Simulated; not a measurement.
# CdY, PBE: a self-consistent calculation at fixed positions

Program: an electronic-structure code (development build), plane waves with its own PAW datasets. The cell is a known structure type with other elements put in, at an estimated volume. It was generated, and needn't be a real material.

## Input

Lengths are in Å, energies in eV and positions fractional. Keys for the starting density, mixing and convergence are left out.

```yaml
crystal:
  lattice:
    - [4.015258, 0.0, 0.0]
    - [0.0, 4.015258, 0.0]
    - [0.0, 0.0, 4.015258]
  atoms:
    - { symbol: Cd, position: [0.0, 0.0, 0.0] }
    - { symbol: "Y", position: [0.5, 0.5, 0.5] }
kpoints:
  mp_grid: { grid: [5, 5, 5], shift: [0.0, 0.0, 0.0] }
magnetization:
  spin_polarized: false
scf:
  occupations: { method: methfessel_paxton, width: 0.0351 }
  lower_state_search: "off"
hamiltonian:
  pseudopotentials: { kind: paw }
  xc: pbe
basis:
  ecutwfc: 420
```

## Result

- Free energy: -12103.5002 eV per cell, -6051.7501 eV per atom (its zero depends on the PAW datasets)
- Energy extrapolated to zero smearing: -12103.5003 eV per cell
- Valence electrons: 31
- k-points at the start of the run: 10
- Spin: not polarised

Electrons near each atom are the smooth valence density's integral over a sphere (radii in Å: Cd 1.40, Y 1.40). The spheres may overlap, only waves up to 11 Å⁻¹ are summed, and the values aren't ionic charges.

| Atom | Electrons |
|---|---|
| Cd 1 | 18.67 |
| Y 2 | 8.66 |

Long-wave Fourier components of the smooth valence density, as its integral over the cell times exp(-iG·r), in electrons:

| h k l | d, Å | Re | Im |
|---|---|---|---|
| 0 0 1 | 4.015 | 9.01 | 0.00 |
| 0 1 0 | 4.015 | 9.01 | 0.00 |
| 1 0 0 | 4.015 | 9.01 | 0.00 |
| 0 1 1 | 2.839 | 17.7 | 0.00 |
| 0 1 -1 | 2.839 | 17.7 | 0.00 |
| 1 0 1 | 2.839 | 17.7 | 0.00 |
| 1 0 -1 | 2.839 | 17.7 | 0.00 |
| 1 1 0 | 2.839 | 17.7 | 0.00 |
| 1 -1 0 | 2.839 | 17.7 | 0.00 |
| 1 1 1 | 2.318 | 7.06 | 0.00 |
| 1 1 -1 | 2.318 | 7.06 | 0.00 |
| 1 -1 1 | 2.318 | 7.06 | 0.00 |
| 1 -1 -1 | 2.318 | 7.06 | 0.00 |
| 0 0 2 | 2.008 | 12.2 | 0.00 |

This state isn't known to be the ground state.
